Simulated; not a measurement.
# Zr5Ag5Ir6Lu2, PBE: a self-consistent calculation at fixed positions

Program: an electronic-structure code (development build), plane waves with its own PAW datasets. The cell is a stack of two films. It was generated, and needn't be a real material.

## Input

Lengths are in Å, energies in eV and positions fractional. Keys for the starting density, mixing and convergence are left out.

```yaml
crystal:
  lattice:
    - [3.677582, 0.004414, -0.030327]
    - [-0.00526, -4.393553, -0.053798]
    - [-0.172741, 0.257157, 20.985342]
  atoms:
    - { symbol: Zr, position: [0.251213, 0.501648, 0.05768] }
    - { symbol: Zr, position: [0.240798, 0.001833, 0.176126] }
    - { symbol: Zr, position: [0.248642, 0.510944, 0.292876] }
    - { symbol: Zr, position: [0.217547, 0.016779, 0.413907] }
    - { symbol: Zr, position: [0.24737, 0.51429, 0.5239] }
    - { symbol: Ag, position: [0.75643, 0.012915, 0.060065] }
    - { symbol: Ag, position: [0.765637, 0.515551, 0.170931] }
    - { symbol: Ag, position: [0.735037, 0.0318, 0.291202] }
    - { symbol: Ag, position: [0.746632, 0.521077, 0.410242] }
    - { symbol: Ag, position: [0.746354, 0.035118, 0.52662] }
    - { symbol: Ir, position: [0.537417, 0.05996, 0.654187] }
    - { symbol: Ir, position: [0.575909, 0.049971, 0.841118] }
    - { symbol: Ir, position: [0.572917, 0.522208, 0.742353] }
    - { symbol: Ir, position: [0.570469, 0.557812, 0.928223] }
    - { symbol: Ir, position: [0.03936, 0.015612, 0.74197] }
    - { symbol: Ir, position: [0.054078, 0.045176, 0.92923] }
    - { symbol: Lu, position: [0.054549, 0.571705, 0.651784] }
    - { symbol: Lu, position: [0.063566, 0.561257, 0.837412] }
kpoints:
  mp_grid: { grid: [5, 4, 1], shift: [0.5, 0.0, 0.5] }
magnetization:
  spin_polarized: false
scf:
  occupations: { method: fermi_dirac }
  lower_state_search: "off"
hamiltonian:
  pseudopotentials: { kind: paw }
  xc: pbe
basis:
  ecutwfc: 420
```

## Result

- Free energy: -159948.3094 eV per cell, -8886.0172 eV per atom (its zero depends on the PAW datasets)
- Energy extrapolated to zero smearing: -159947.9737 eV per cell
- Valence electrons: 307
- k-points at the start of the run: 11
- Spin: not polarised

Electrons near each atom are the smooth valence density's integral over a sphere (radii in Å: Zr 1.40, Ag 1.40, Ir 1.40, Lu 1.40). The spheres may overlap, only waves up to 11 Å⁻¹ are summed, and the values aren't ionic charges.

| Atom | Electrons |
|---|---|
| Zr 1 | 9.87 |
| Zr 2 | 9.98 |
| Zr 3 | 9.96 |
| Zr 4 | 10.00 |
| Zr 5 | 10.03 |
| Ag 6 | 18.19 |
| Ag 7 | 18.26 |
| Ag 8 | 18.25 |
| Ag 9 | 18.27 |
| Ag 10 | 18.26 |
| Ir 11 | 16.02 |
| Ir 12 | 16.07 |
| Ir 13 | 16.14 |
| Ir 14 | 15.92 |
| Ir 15 | 16.10 |
| Ir 16 | 15.87 |
| Lu 17 | 23.34 |
| Lu 18 | 23.46 |

Long-wave Fourier components of the smooth valence density, as its integral over the cell times exp(-iG·r), in electrons:

| h k l | d, Å | Re | Im |
|---|---|---|---|
| 0 0 1 | 20.979 | 5.40 | 38.4 |
| 0 0 2 | 10.489 | -22.8 | 8.14 |
| 0 0 3 | 6.993 | -7.30 | -3.37 |
| 0 0 4 | 5.245 | -17.4 | 9.02 |
| 0 1 0 | 4.393 | -5.89 | 5.63 |
| 0 1 -1 | 4.321 | 9.36 | 11.0 |
| 0 1 1 | 4.278 | -6.70 | -6.74 |
| 0 0 5 | 4.196 | -21.9 | -21.1 |
| 0 1 -2 | 4.088 | 12.0 | -0.29 |
| 0 1 2 | 4.017 | 11.3 | -8.61 |
| 0 1 -3 | 3.761 | 7.20 | -8.12 |
| 0 1 3 | 3.679 | 9.72 | 6.77 |
| 1 0 0 | 3.677 | 17.1 | 33.0 |
| 1 0 -1 | 3.632 | -19.3 | -13.8 |

This state isn't known to be the ground state.
